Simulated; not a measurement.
# Os2Si2La, PBE: a self-consistent calculation at fixed positions

Program: an electronic-structure code (development build), plane waves with its own PAW datasets. The cell is a known structure type with other elements put in, then strained and with its atoms displaced. It was generated, and needn't be a real material.

## Input

Lengths are in Å, energies in eV and positions fractional. Keys for the starting density, mixing and convergence are left out.

```yaml
crystal:
  lattice:
    - [0.049944, 4.191211, 0.005504]
    - [4.296812, 0.049944, 0.026526]
    - [2.142012, 2.11407, -4.944928]
  atoms:
    - { symbol: Os, position: [0.734938, 0.256395, 0.488347] }
    - { symbol: Os, position: [0.243314, 0.726918, 0.522061] }
    - { symbol: Si, position: [0.370385, 0.362038, 0.237973] }
    - { symbol: Si, position: [0.607208, 0.641548, 0.749498] }
    - { symbol: La, position: [0.014478, 0.010282, 0.974954] }
kpoints:
  mp_grid: { grid: [5, 5, 4], shift: [0.0, 0.0, 0.0] }
magnetization:
  spin_polarized: false
scf:
  occupations: { method: methfessel_paxton, width: 0.0627 }
  lower_state_search: "off"
hamiltonian:
  pseudopotentials: { kind: paw }
  xc: pbe
basis:
  ecutwfc: 420
```

## Result

- Free energy: -30293.6330 eV per cell, -6058.7266 eV per atom (its zero depends on the PAW datasets)
- Energy extrapolated to zero smearing: -30293.6329 eV per cell
- Valence electrons: 51
- k-points at the start of the run: 51
- Spin: not polarised

Electrons near each atom are the smooth valence density's integral over a sphere (radii in Å: Os 1.40, Si 1.40, La 1.40). The spheres may overlap, only waves up to 11 Å⁻¹ are summed, and the values aren't ionic charges.

| Atom | Electrons |
|---|---|
| Os 1 | 14.98 |
| Os 2 | 15.01 |
| Si 3 | 3.82 |
| Si 4 | 4.04 |
| La 5 | 8.29 |

Long-wave Fourier components of the smooth valence density, as its integral over the cell times exp(-iG·r), in electrons:

| h k l | d, Å | Re | Im |
|---|---|---|---|
| 0 0 1 | 4.961 | -18.3 | 2.02 |
| 0 1 0 | 3.960 | 1.31 | -0.46 |
| 0 1 1 | 3.924 | 2.48 | 0.45 |
| 1 0 0 | 3.864 | 2.43 | -0.77 |
| 1 0 1 | 3.857 | 6.17 | 0.20 |
| 1 1 1 | 3.035 | -12.0 | -1.40 |
| 1 -1 0 | 2.965 | -11.8 | -0.20 |
| 0 1 -1 | 2.636 | 7.19 | -0.46 |
| 0 1 2 | 2.605 | 5.57 | 0.77 |
| 1 1 0 | 2.601 | 18.2 | 1.39 |
| 1 0 -1 | 2.599 | 2.56 | -0.82 |
| 1 0 2 | 2.593 | 0.17 | 0.79 |
| 1 1 2 | 2.577 | 18.0 | 1.30 |
| 1 -1 1 | 2.553 | 17.3 | 0.09 |

This state isn't known to be the ground state.
